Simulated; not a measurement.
# Rb2N2I2, PBE: a self-consistent calculation at fixed positions

Program: an electronic-structure code (development build), plane waves with its own PAW datasets. The cell is a known structure type with other elements put in, then strained and with its atoms displaced. It was generated, and needn't be a real material.

## Input

Lengths are in Å, energies in eV and positions fractional. Keys for the starting density, mixing and convergence are left out.

```yaml
crystal:
  lattice:
    - [5.061127, -0.013895, -0.074144]
    - [-0.012089, 4.391546, -0.129961]
    - [-0.156736, -0.315774, 10.583428]
  atoms:
    - { symbol: Rb, position: [0.0155, 0.501694, 0.094943] }
    - { symbol: Rb, position: [0.474909, 0.993773, 0.901034] }
    - { symbol: "N", position: [0.99097, 0.98225, 0.955349] }
    - { symbol: "N", position: [0.483646, 0.502548, 0.038559] }
    - { symbol: I, position: [0.975732, 0.005289, 0.359416] }
    - { symbol: I, position: [0.482459, 0.482765, 0.660734] }
kpoints:
  mp_grid: { grid: [4, 4, 2], shift: [0.0, 0.5, 0.0] }
magnetization:
  spin_polarized: false
scf:
  occupations: { method: fermi_dirac }
  lower_state_search: "off"
hamiltonian:
  pseudopotentials: { kind: paw }
  xc: pbe
basis:
  ecutwfc: 420
```

## Result

- Free energy: -22318.8221 eV per cell, -3719.8037 eV per atom (its zero depends on the PAW datasets)
- Energy extrapolated to zero smearing: -22318.5030 eV per cell
- Valence electrons: 62
- k-points at the start of the run: 16
- Spin: not polarised

Electrons near each atom are the smooth valence density's integral over a sphere (radii in Å: Rb 1.40, N 1.02, I 1.40). The spheres may overlap, only waves up to 11 Å⁻¹ are summed, and the values aren't ionic charges.

| Atom | Electrons |
|---|---|
| Rb 1 | 7.55 |
| Rb 2 | 7.56 |
| N 3 | 4.29 |
| N 4 | 4.30 |
| I 5 | 14.95 |
| I 6 | 14.97 |

Long-wave Fourier components of the smooth valence density, as its integral over the cell times exp(-iG·r), in electrons:

| h k l | d, Å | Re | Im |
|---|---|---|---|
| 0 0 1 | 10.566 | 4.06 | 1.56 |
| 0 0 2 | 5.283 | 3.44 | 1.55 |
| 1 0 0 | 5.059 | -0.01 | -1.26 |
| 1 0 -1 | 4.617 | -4.08 | 24.2 |
| 1 0 1 | 4.511 | 1.63 | -27.8 |
| 0 1 0 | 4.386 | 0.04 | -0.99 |
| 0 1 -1 | 4.139 | -2.11 | 13.4 |
| 0 1 1 | 3.968 | -0.85 | -9.84 |
| 1 0 -2 | 3.709 | 5.85 | -16.4 |
| 1 0 2 | 3.601 | 0.04 | 15.4 |
| 0 0 3 | 3.522 | 24.2 | -3.91 |
| 0 1 -2 | 3.478 | 3.35 | -33.0 |
| 1 -1 0 | 3.325 | 19.5 | 2.12 |
| 1 1 0 | 3.303 | 19.3 | 4.15 |

This state isn't known to be the ground state.
